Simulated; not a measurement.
# Zr2Pd, RPBE: a self-consistent calculation at fixed positions

Program: an electronic-structure code (development build), plane waves with its own PAW datasets. The cell is strained, with displaced atoms. It was generated, and needn't be a real material.

## Input

Lengths are in Å, energies in eV and positions fractional. Keys for the starting density, mixing and convergence are left out.

```yaml
crystal:
  lattice:
    - [0.094091, 3.208467, 0.143341]
    - [3.256424, 0.094091, -0.050764]
    - [1.758815, 1.415343, -5.338886]
  atoms:
    - { symbol: Zr, position: [0.394955, 0.372164, 0.276824] }
    - { symbol: Zr, position: [0.614146, 0.586435, 0.685404] }
    - { symbol: Pd, position: [0.981719, 0.974765, 0.989692] }
kpoints:
  mp_grid: { grid: [6, 6, 4], shift: [0.0, 0.0, 0.5] }
magnetization:
  spin_polarized: false
scf:
  occupations: { method: fermi_dirac }
  lower_state_search: "off"
hamiltonian:
  pseudopotentials: { kind: paw }
  xc: rpbe
basis:
  ecutwfc: 420
```

## Result

- Free energy: -15362.5017 eV per cell, -5120.8339 eV per atom (its zero depends on the PAW datasets)
- Energy extrapolated to zero smearing: -15362.4541 eV per cell
- Valence electrons: 42
- k-points at the start of the run: 72
- Spin: not polarised

Electrons near each atom are the smooth valence density's integral over a sphere (radii in Å: Zr 1.40, Pd 1.40). The spheres may overlap, only waves up to 11 Å⁻¹ are summed, and the values aren't ionic charges.

| Atom | Electrons |
|---|---|
| Zr 1 | 10.22 |
| Zr 2 | 10.18 |
| Pd 3 | 17.61 |

Long-wave Fourier components of the smooth valence density, as the integral over the cell of the density times exp(-iG·r), in electrons:

| h k l | d, Å | Re | Im |
|---|---|---|---|
| 0 0 1 | 5.367 | 10.2 | 0.37 |
| 0 1 1 | 3.142 | 7.24 | 1.53 |
| 1 0 0 | 3.140 | 2.36 | 1.67 |
| 0 1 0 | 3.082 | 2.29 | 0.64 |
| 1 0 1 | 2.990 | 6.85 | 1.67 |
| 0 0 2 | 2.683 | 2.15 | -0.66 |
| 1 0 -1 | 2.497 | 17.4 | -0.63 |
| 0 1 2 | 2.449 | 17.5 | 5.92 |
| 0 1 -1 | 2.365 | 16.1 | 0.94 |
| 1 1 1 | 2.351 | 15.9 | 4.65 |
| 1 0 2 | 2.283 | 16.3 | 3.79 |
| 1 -1 0 | 2.213 | 16.0 | -1.57 |
| 1 1 0 | 2.186 | 9.61 | 2.42 |
| 1 1 2 | 2.122 | 2.73 | 1.51 |

This state isn't known to be the ground state.
